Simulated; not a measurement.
# Cu4Sn5Sm2, PBE: a self-consistent calculation at fixed positions

Program: an electronic-structure code (development build), plane waves with its own PAW datasets. The cell is strained, with displaced atoms. It was generated, and needn't be a real material.

## Input

Lengths are in Å, energies in eV and positions fractional. Keys for the starting density, mixing and convergence are left out.

```yaml
crystal:
  lattice:
    - [0.002753, 4.416512, 0.004104]
    - [4.412414, 0.002753, 0.01345]
    - [2.169531, 2.198022, -12.487375]
  atoms:
    - { symbol: Cu, position: [0.464895, 0.444502, 0.116361] }
    - { symbol: Sn, position: [0.151618, 0.110005, 0.695009] }
    - { symbol: Cu, position: [0.533619, 0.527756, 0.915834] }
    - { symbol: Sm, position: [0.690029, 0.658021, 0.629802] }
    - { symbol: Sm, position: [0.035007, 0.041676, 0.989584] }
    - { symbol: Sn, position: [0.281588, 0.788623, 0.426322] }
    - { symbol: Sn, position: [0.761513, 0.315101, 0.434829] }
    - { symbol: Sn, position: [0.396749, 0.887194, 0.198054] }
    - { symbol: Sn, position: [0.900623, 0.422463, 0.195045] }
    - { symbol: Cu, position: [0.098951, 0.594799, 0.79884] }
    - { symbol: Cu, position: [0.537671, 0.094951, 0.798812] }
kpoints:
  mp_grid: { grid: [4, 4, 2], shift: [0.0, 0.5, 0.5] }
magnetization:
  spin_polarized: false
scf:
  occupations: { method: fermi_dirac }
  lower_state_search: "off"
hamiltonian:
  pseudopotentials: { kind: paw }
  xc: pbe
basis:
  ecutwfc: 420
```

## Result

- Free energy: -73103.0737 eV per cell, -6645.7340 eV per atom (its zero depends on the PAW datasets)
- Energy extrapolated to zero smearing: -73102.2309 eV per cell
- Valence electrons: 178
- k-points at the start of the run: 16
- Spin: not polarised

Electrons near each atom are the smooth valence density's integral over a sphere (radii in Å: Cu 1.40, Sn 1.40, Sm 1.40). The spheres may overlap, only waves up to 11 Å⁻¹ are summed, and the values aren't ionic charges.

| Atom | Electrons |
|---|---|
| Cu 1 | 19.02 |
| Sn 2 | 12.51 |
| Cu 3 | 18.42 |
| Sm 4 | 13.75 |
| Sm 5 | 13.64 |
| Sn 6 | 12.25 |
| Sn 7 | 12.23 |
| Sn 8 | 12.45 |
| Sn 9 | 12.43 |
| Cu 10 | 18.57 |
| Cu 11 | 18.62 |

Long-wave Fourier components of the smooth valence density, as the integral over the cell of the density times exp(-iG·r), in electrons:

| h k l | d, Å | Re | Im |
|---|---|---|---|
| 0 0 1 | 12.496 | 25.9 | 20.6 |
| 0 0 2 | 6.248 | -18.5 | 2.28 |
| 1 0 0 | 4.351 | -23.1 | -6.36 |
| 0 1 0 | 4.350 | -22.0 | -0.41 |
| 1 0 1 | 4.348 | -12.4 | -4.70 |
| 0 1 1 | 4.341 | -15.3 | -1.14 |
| 0 0 3 | 4.165 | -30.1 | -21.5 |
| 0 1 -1 | 3.909 | -9.21 | -15.6 |
| 1 0 -1 | 3.905 | -14.8 | -12.0 |
| 1 0 2 | 3.899 | 0.73 | 11.0 |
| 0 1 2 | 3.889 | -7.89 | 3.95 |
| 0 1 -2 | 3.318 | -2.33 | -2.78 |
| 1 0 -2 | 3.313 | -4.02 | 9.01 |
| 1 0 3 | 3.307 | 3.53 | -0.31 |

This state isn't known to be the ground state. Spin polarisation was switched off, and a magnetic state may lie much lower.
